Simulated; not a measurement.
# B2Ir3Hf, PBE: a self-consistent calculation at fixed positions

Program: an electronic-structure code (development build), plane waves with its own PAW datasets. The cell is a known structure type with other elements put in, then strained and with its atoms displaced. It was generated, and needn't be a real material.

## Input

Lengths are in Å, energies in eV and positions fractional. Keys for the starting density, mixing and convergence are left out.

```yaml
crystal:
  lattice:
    - [5.282, 0.002296, -0.001463]
    - [2.639009, -4.581555, -0.000258]
    - [0.064254, 0.000341, -3.028399]
  atoms:
    - { symbol: B, position: [0.3253, 0.332481, 0.062769] }
    - { symbol: B, position: [0.656265, 0.690034, 0.051285] }
    - { symbol: Ir, position: [0.468319, 0.51685, 0.409867], spin: 1, spin_axis: [-0.7226, 0.59631, -0.34966] }
    - { symbol: Ir, position: [0.013957, 0.454877, 0.532254], spin: 1, spin_axis: [-0.77185, 0.62366, -0.12364] }
    - { symbol: Ir, position: [0.529314, 0.961067, 0.496512], spin: 1, spin_axis: [-0.84037, -0.53566, 0.08269] }
    - { symbol: Hf, position: [0.964372, 0.962891, 0.960144] }
kpoints:
  mp_grid: { grid: [4, 4, 6], shift: [0.0, 0.0, 0.0] }
magnetization:
  noncollinear: true
  spin_orbit: false
scf:
  occupations: { method: gaussian, width: 0.1989 }
hamiltonian:
  pseudopotentials: { kind: paw }
  xc: pbe
basis:
  ecutwfc: 420
```

## Result

- Free energy: -51840.0085 eV per cell, -8640.0014 eV per atom (its zero depends on the PAW datasets)
- Energy extrapolated to zero smearing: -51839.9912 eV per cell
- Valence electrons: 83
- k-points at the start of the run: 96
- Spin: spinor wavefunctions, with every site's spin moment under 0.01 μB

Electrons near each atom are the smooth valence density's integral over a sphere (radii in Å: B 1.15, Ir 1.40, Hf 1.40). The spheres may overlap, only waves up to 11 Å⁻¹ are summed, and the values aren't ionic charges.

| Atom | Electrons |
|---|---|
| B 1 | 3.78 |
| B 2 | 3.96 |
| Ir 3 | 16.75 |
| Ir 4 | 16.60 |
| Ir 5 | 16.88 |
| Hf 6 | 24.05 |

Long-wave Fourier components of the smooth valence density, as its integral over the cell times exp(-iG·r), in electrons:

| h k l | d, Å | Re | Im |
|---|---|---|---|
| 0 1 0 | 4.583 | 5.86 | 6.04 |
| 1 0 0 | 4.577 | 5.84 | 3.27 |
| 1 1 0 | 4.574 | 3.72 | 7.35 |
| 0 0 1 | 3.028 | -8.80 | -0.39 |
| 1 -1 0 | 2.646 | 10.3 | 9.69 |
| 1 2 0 | 2.643 | 5.03 | 11.4 |
| 2 1 0 | 2.640 | 6.10 | 5.56 |
| 1 0 1 | 2.548 | 18.7 | 14.3 |
| 1 1 1 | 2.547 | 20.6 | 5.90 |
| 0 1 -1 | 2.527 | 20.0 | -3.65 |
| 0 1 1 | 2.526 | 20.1 | 9.71 |
| 1 0 -1 | 2.504 | 21.6 | -6.43 |
| 1 1 -1 | 2.504 | 22.0 | 9.83 |
| 0 2 0 | 2.291 | 30.8 | 12.3 |

This state isn't known to be the ground state.
